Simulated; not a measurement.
# HfSb2, a composed functional: a self-consistent calculation at fixed positions

Program: an electronic-structure code (development build), plane waves with its own PAW datasets. The cell is a known structure type with other elements put in, at an estimated volume. It was generated, and needn't be a real material.

## Input

Lengths are in Å, energies in eV and positions fractional. Keys for the starting density, mixing and convergence are left out.

```yaml
crystal:
  lattice:
    - [4.125696, 0.0, 0.0]
    - [-2.062848, 3.572958, 0.0]
    - [0.0, 0.0, 4.572427]
  atoms:
    - { symbol: Hf, position: [0.0, 0.0, 0.0] }
    - { symbol: Sb, position: [0.3333, 0.6667, 0.5] }
    - { symbol: Sb, position: [0.6666, 0.3333, 0.5] }
kpoints:
  mp_grid: { grid: [5, 5, 4], shift: [0.0, 0.0, 0.0] }
magnetization:
  spin_polarized: false
scf:
  occupations: { method: fermi_dirac }
  lower_state_search: "off"
hamiltonian:
  pseudopotentials: { kind: paw }
  xc: { exchange: { pbe: 0.66, rpw86: 0.34 }, correlation: pbe }
basis:
  ecutwfc: 420
```

## Result

- Free energy: -28741.6292 eV per cell, -9580.5431 eV per atom (its zero depends on the PAW datasets)
- Energy extrapolated to zero smearing: -28741.5802 eV per cell
- Valence electrons: 56
- k-points at the start of the run: 27
- Spin: not polarised

Electrons near each atom are the smooth valence density's integral over a sphere (radii in Å: Hf 1.40, Sb 1.40). The spheres may overlap, only waves up to 11 Å⁻¹ are summed, and the values aren't ionic charges.

| Atom | Electrons |
|---|---|
| Hf 1 | 23.80 |
| Sb 2 | 13.82 |
| Sb 3 | 13.82 |

Long-wave Fourier components of the smooth valence density, as its integral over the cell times exp(-iG·r), in electrons:

| h k l | d, Å | Re | Im |
|---|---|---|---|
| 0 0 1 | 4.572 | -1.85 | 0.00 |
| 0 1 0 | 3.573 | 9.08 | 0.00 |
| 1 0 0 | 3.573 | 9.08 | 0.00 |
| 1 -1 0 | 3.573 | 9.08 | 0.00 |
| 0 1 1 | 2.815 | 24.9 | 0.00 |
| 0 1 -1 | 2.815 | 24.9 | 0.00 |
| 1 0 1 | 2.815 | 24.9 | 0.00 |
| 1 0 -1 | 2.815 | 24.9 | 0.00 |
| 1 -1 1 | 2.815 | 24.9 | 0.00 |
| 1 -1 -1 | 2.815 | 24.9 | 0.00 |
| 0 0 2 | 2.286 | 27.6 | 0.00 |
| 1 1 0 | 2.063 | 24.8 | 0.00 |
| 1 -2 0 | 2.063 | 24.8 | 0.00 |
| 2 -1 0 | 2.063 | 24.8 | 0.01 |

This state isn't known to be the ground state.
